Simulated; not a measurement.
# Ru3Zr3Si3, a composed functional: a self-consistent calculation at fixed positions

Program: an electronic-structure code (development build), plane waves with its own PAW datasets. The cell is strained, with displaced atoms. It was generated, and needn't be a real material.

## Input

Lengths are in Å, energies in eV and positions fractional. Keys for the starting density, mixing and convergence are left out.

```yaml
crystal:
  lattice:
    - [3.1939, 5.667605, -0.000653]
    - [-3.311116, 5.73528, -0.014234]
    - [0.007461, -0.004722, 3.671952]
  atoms:
    - { symbol: Ru, position: [0.24942, 0.7387, 0.933284] }
    - { symbol: Ru, position: [0.748896, 0.993496, 0.987154] }
    - { symbol: Ru, position: [0.974316, 0.256511, 0.007877] }
    - { symbol: Zr, position: [0.58402, 0.423853, 0.467571] }
    - { symbol: Zr, position: [0.431584, 0.994775, 0.45736] }
    - { symbol: Zr, position: [0.994852, 0.576669, 0.532142] }
    - { symbol: Si, position: [0.028406, 0.983795, 0.507511] }
    - { symbol: Si, position: [0.314597, 0.338774, 0.967201] }
    - { symbol: Si, position: [0.66545, 0.660202, 0.01398] }
kpoints:
  mp_grid: { grid: [3, 3, 5], shift: [0.5, 0.5, 0.0] }
magnetization:
  spin_polarized: false
scf:
  occupations: { method: fermi_dirac, width: 0.0111 }
  lower_state_search: "off"
hamiltonian:
  pseudopotentials: { kind: paw }
  xc: { exchange: { pbe: 0.61, slater: 0.39 }, correlation: pbe }
basis:
  ecutwfc: 420
```

## Result

- Free energy: -31679.7459 eV per cell, -3519.9718 eV per atom (its zero depends on the PAW datasets)
- Energy extrapolated to zero smearing: -31679.7443 eV per cell
- Valence electrons: 96
- k-points at the start of the run: 23
- Spin: not polarised

Electrons near each atom are the smooth valence density's integral over a sphere (radii in Å: Ru 1.40, Zr 1.40, Si 1.40). The spheres may overlap, only waves up to 11 Å⁻¹ are summed, and the values aren't ionic charges.

| Atom | Electrons |
|---|---|
| Ru 1 | 15.59 |
| Ru 2 | 15.38 |
| Ru 3 | 15.49 |
| Zr 4 | 10.27 |
| Zr 5 | 10.28 |
| Zr 6 | 10.34 |
| Si 7 | 4.17 |
| Si 8 | 3.95 |
| Si 9 | 4.15 |

Long-wave Fourier components of the smooth valence density, as its integral over the cell times exp(-iG·r), in electrons:

| h k l | d, Å | Re | Im |
|---|---|---|---|
| 1 1 0 | 5.700 | 6.95 | 0.09 |
| 0 1 0 | 5.700 | 4.51 | 1.19 |
| 1 0 0 | 5.600 | 6.30 | 2.68 |
| 0 0 1 | 3.672 | 13.3 | 3.34 |
| 1 2 0 | 3.311 | -16.6 | 9.13 |
| 2 1 0 | 3.252 | -9.88 | -9.68 |
| 1 -1 0 | 3.252 | -16.3 | 9.85 |
| 0 1 -1 | 3.094 | 16.5 | 0.32 |
| 1 1 -1 | 3.091 | 15.3 | -1.99 |
| 1 1 1 | 3.083 | 8.78 | 4.07 |
| 0 1 1 | 3.080 | 5.73 | -1.90 |
| 1 0 1 | 3.074 | 15.6 | 5.21 |
| 1 0 -1 | 3.067 | 8.39 | -1.47 |
| 2 2 0 | 2.850 | 3.37 | -2.49 |

This state isn't known to be the ground state.
